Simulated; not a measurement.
# AlP, r2SCAN: a self-consistent calculation at fixed positions

Program: an electronic-structure code (development build), plane waves with its own PAW datasets. The cell is a known structure type with other elements put in, at an estimated volume, with no exact symmetry. It was generated, and needn't be a real material.

## Input

Lengths are in Å, energies in eV and positions fractional. Keys for the starting density, mixing and convergence are left out.

```yaml
crystal:
  lattice:
    - [0.02369611, 2.78418075, 2.77066343]
    - [2.82768017, -0.00236434, 2.79672288]
    - [2.81562066, 2.79818069, 0.00969617]
  atoms:
    - { symbol: Al, position: [0.996896, 0.019748, 0.988311] }
    - { symbol: P, position: [0.293908, 0.232039, 0.263103] }
kpoints:
  mp_grid: { grid: [6, 6, 6], shift: [0.5, 0.0, 0.5] }
magnetization:
  spin_polarized: false
scf:
  occupations: { method: fermi_dirac }
  lower_state_search: "off"
hamiltonian:
  pseudopotentials: { kind: paw }
  xc: r2scan
basis:
  ecutwfc: 500
```

## Result

- Free energy: -1300.8194 eV per cell, -650.4097 eV per atom (its zero depends on the PAW datasets)
- Energy extrapolated to zero smearing: -1300.8194 eV per cell
- Valence electrons: 8
- k-points at the start of the run: 108
- Spin: not polarised

Electrons near each atom are the smooth valence density's integral over a sphere (radii in Å: Al 1.40, P 1.39). The spheres may overlap, only waves up to 11 Å⁻¹ are summed, and the values aren't ionic charges.

| Atom | Electrons |
|---|---|
| Al 1 | 2.19 |
| P 2 | 4.71 |

Long-wave Fourier components of the smooth valence density, as the integral over the cell of the density times exp(-iG·r), in electrons:

| h k l | d, Å | Re | Im |
|---|---|---|---|
| 0 1 0 | 3.241 | 0.86 | -2.23 |
| 1 1 1 | 3.237 | 1.15 | 2.08 |
| 0 0 1 | 3.223 | 0.42 | -2.13 |
| 1 0 0 | 3.201 | -0.01 | -2.06 |
| 0 1 1 | 2.810 | -1.23 | -0.07 |
| 1 0 1 | 2.792 | -1.10 | 0.58 |
| 1 1 0 | 2.779 | -1.17 | 0.22 |
| 1 2 1 | 1.988 | 0.21 | -0.03 |
| 1 1 2 | 1.985 | 0.14 | -0.08 |
| 1 -1 0 | 1.976 | 0.10 | -0.10 |
| 0 1 -1 | 1.976 | 0.14 | 0.06 |
| 2 1 1 | 1.964 | 0.07 | -0.10 |
| 1 0 -1 | 1.963 | 0.02 | -0.03 |
| 1 2 2 | 1.699 | -0.16 | 0.14 |

This state isn't known to be the ground state.
